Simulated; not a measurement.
# EuPt3, PBE: a self-consistent calculation at fixed positions

Program: an electronic-structure code (development build), plane waves with its own PAW datasets. The cell is a known structure type with other elements put in, then strained and with its atoms displaced. It was generated, and needn't be a real material.

## Input

Lengths are in Å, energies in eV and positions fractional. Keys for the starting density, mixing and convergence are left out.

```yaml
crystal:
  lattice:
    - [3.927296, -0.020054, -0.039321]
    - [-0.020054, 3.92461, 0.061459]
    - [-0.039321, 0.061459, 4.017155]
  atoms:
    - { symbol: Eu, position: [0.995996, 0.996017, 0.00773] }
    - { symbol: Pt, position: [0.012385, 0.489301, 0.504075] }
    - { symbol: Pt, position: [0.50856, 0.985934, 0.49031] }
    - { symbol: Pt, position: [0.521696, 0.49298, 0.995352] }
kpoints:
  mp_grid: { grid: [5, 5, 5], shift: [0.0, 0.5, 0.0] }
magnetization:
  spin_polarized: false
scf:
  occupations: { method: fermi_dirac }
  lower_state_search: "off"
hamiltonian:
  pseudopotentials: { kind: paw }
  xc: pbe
basis:
  ecutwfc: 420
```

## Result

- Free energy: -46331.3879 eV per cell, -11582.8470 eV per atom (its zero depends on the PAW datasets)
- Energy extrapolated to zero smearing: -46330.9701 eV per cell
- Valence electrons: 71
- k-points at the start of the run: 63
- Spin: not polarised

Electrons near each atom are the smooth valence density's integral over a sphere (radii in Å: Eu 1.40, Pt 1.40). The spheres may overlap, only waves up to 11 Å⁻¹ are summed, and the values aren't ionic charges.

| Atom | Electrons |
|---|---|
| Eu 1 | 15.32 |
| Pt 2 | 17.24 |
| Pt 3 | 17.24 |
| Pt 4 | 17.25 |

Long-wave Fourier components of the smooth valence density, as its integral over the cell times exp(-iG·r), in electrons:

| h k l | d, Å | Re | Im |
|---|---|---|---|
| 0 0 1 | 4.015 | -1.38 | -0.67 |
| 1 0 0 | 3.927 | -1.29 | 1.79 |
| 0 1 0 | 3.923 | -1.39 | -0.01 |
| 0 1 1 | 2.850 | -1.06 | -2.09 |
| 1 0 -1 | 2.835 | -1.13 | 1.74 |
| 1 -1 0 | 2.789 | -1.12 | 1.08 |
| 1 0 1 | 2.780 | -1.07 | 1.99 |
| 0 1 -1 | 2.764 | -1.23 | 1.16 |
| 1 1 0 | 2.762 | -1.20 | -0.72 |
| 1 -1 -1 | 2.330 | 31.1 | -3.94 |
| 1 1 1 | 2.284 | 30.6 | -0.02 |
| 1 1 -1 | 2.267 | 30.2 | -0.35 |
| 1 -1 1 | 2.253 | 29.8 | -3.44 |
| 0 0 2 | 2.008 | 24.9 | 0.27 |

This state isn't known to be the ground state.
